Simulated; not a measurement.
# Mg2Tl2, r2SCAN: a self-consistent calculation at fixed positions

Program: an electronic-structure code (development build), plane waves with its own PAW datasets. The cell is strained, with displaced atoms. It was generated, and needn't be a real material.

## Input

Lengths are in Å, energies in eV and positions fractional. Keys for the starting density, mixing and convergence are left out.

```yaml
crystal:
  lattice:
    - [7.197971, 0.043881, 0.062974]
    - [0.02194, 3.714478, 0.022363]
    - [0.031487, 0.022363, 3.687739]
  atoms:
    - { symbol: Mg, position: [0.984387, 0.07172, 0.128225] }
    - { symbol: Mg, position: [0.477695, 0.056297, 0.983246] }
    - { symbol: Tl, position: [0.22863, 0.598165, 0.555854] }
    - { symbol: Tl, position: [0.771432, 0.482776, 0.509994] }
kpoints:
  mp_grid: { grid: [3, 5, 5], shift: [0.0, 0.5, 0.0] }
magnetization:
  spin_polarized: false
scf:
  occupations: { method: methfessel_paxton, width: 0.0499 }
  lower_state_search: "off"
hamiltonian:
  pseudopotentials: { kind: paw }
  xc: r2scan
basis:
  ecutwfc: 500
```

## Result

- Free energy: -26769.6616 eV per cell, -6692.4154 eV per atom (its zero depends on the PAW datasets)
- Energy extrapolated to zero smearing: -26769.6617 eV per cell
- Valence electrons: 46
- k-points at the start of the run: 38
- Spin: not polarised

Electrons near each atom are the smooth valence density's integral over a sphere (radii in Å: Mg 1.40, Tl 1.40). The spheres may overlap, only waves up to 11 Å⁻¹ are summed, and the values aren't ionic charges.

| Atom | Electrons |
|---|---|
| Mg 1 | 8.92 |
| Mg 2 | 8.72 |
| Tl 3 | 11.37 |
| Tl 4 | 11.40 |

Long-wave Fourier components of the smooth valence density, as its integral over the cell times exp(-iG·r), in electrons:

| h k l | d, Å | Re | Im |
|---|---|---|---|
| 1 0 0 | 7.197 | 3.13 | -0.38 |
| 0 1 0 | 3.714 | -1.18 | -2.04 |
| 0 0 1 | 3.687 | -3.41 | -1.32 |
| 2 0 0 | 3.598 | -1.18 | 3.61 |
| 1 1 0 | 3.317 | 3.13 | -1.88 |
| 1 0 1 | 3.305 | -1.37 | -6.63 |
| 1 -1 0 | 3.285 | -7.20 | -1.45 |
| 1 0 -1 | 3.259 | -6.84 | 4.68 |
| 0 1 1 | 2.632 | 17.7 | -12.5 |
| 0 1 -1 | 2.601 | 23.4 | -1.16 |
| 2 1 0 | 2.600 | 24.1 | -5.04 |
| 2 0 1 | 2.598 | 22.7 | -3.66 |
| 2 -1 0 | 2.569 | 19.3 | 10.1 |
| 2 0 -1 | 2.553 | 20.0 | 8.75 |

This state isn't known to be the ground state.
